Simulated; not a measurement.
# PbTiO3, a composed functional: a self-consistent calculation at fixed positions

Program: an electronic-structure code (development build), plane waves with its own PAW datasets. The cell matches entry 2107521 of the Crystallography Open Database, at 0.991 times its volume per atom.

## Input

Lengths are in Å, energies in eV and positions fractional. Keys for the starting density, mixing and convergence are left out.

```yaml
crystal:
  lattice:
    - [3.88723063, 0.0, 0.0]
    - [0.0, 3.88723063, 0.0]
    - [0.0, 0.0, 4.13716106]
  atoms:
    - { symbol: Pb, position: [0.0, 0.0, 0.0] }
    - { symbol: Ti, position: [0.5, 0.5, 0.5382], spin: 1.0 }
    - { symbol: O, position: [0.5, 0.5, 0.113] }
    - { symbol: O, position: [0.5, 0.0, 0.615] }
    - { symbol: O, position: [0.0, 0.5, 0.615] }
kpoints:
  mp_grid: { grid: [3, 3, 3], shift: [0, 0, 0] }
magnetization:
  spin_polarized: true
scf:
  occupations: { method: methfessel_paxton, width: 0.1704 }
hamiltonian:
  pseudopotentials: { kind: paw }
  xc:
    exchange: pbe
    correlation: pbe
    exx: { coeff: 0.285, omega: 0.264 }
basis:
  ecutwfc: 420
```

## Result

The hybrid ran on the mesh above. Its free energy and density were then corrected to a 5×5×4 mesh, by adding the change that a PBE run showed between the two meshes.

- Free energy: -16115.2443 eV per cell, -3223.0489 eV per atom (its zero depends on the PAW datasets)
- Valence electrons: 44
- k-points at the start of the run: 6
- Spin: collinear, with every site's spin moment under 0.01 μB

Electrons near each atom are the smooth valence density's integral over a sphere (radii in Å: Pb 1.40, Ti 1.40, O 0.95). The spheres may overlap, only waves up to 11 Å⁻¹ are summed, and the values aren't ionic charges.

| Atom | Electrons |
|---|---|
| Pb 1 | 11.81 |
| Ti 2 | 12.02 |
| O 3 | 5.76 |
| O 4 | 5.77 |
| O 5 | 5.77 |

Long-wave Fourier components of the smooth valence density, as its integral over the cell times exp(-iG·r), in electrons:

| h k l | d, Å | Re | Im |
|---|---|---|---|
| 0 0 1 | 4.137 | -2.74 | 5.52 |
| 0 1 0 | 3.887 | -4.29 | 0.00 |
| 1 0 0 | 3.887 | -4.29 | 0.00 |
| 0 1 1 | 2.833 | 10.3 | 1.22 |
| 0 1 -1 | 2.833 | 10.3 | -1.22 |
| 1 0 1 | 2.833 | 10.3 | 1.22 |
| 1 0 -1 | 2.833 | 10.3 | -1.22 |
| 1 1 0 | 2.749 | 9.10 | 0.00 |
| 1 -1 0 | 2.749 | 9.10 | 0.00 |
| 1 1 1 | 2.289 | 8.13 | -5.89 |
| 1 1 -1 | 2.289 | 8.13 | 5.89 |
| 1 -1 1 | 2.289 | 8.13 | -5.89 |
| 1 -1 -1 | 2.289 | 8.13 | 5.89 |
| 0 0 2 | 2.069 | 10.2 | -11.8 |

This state isn't known to be the ground state.
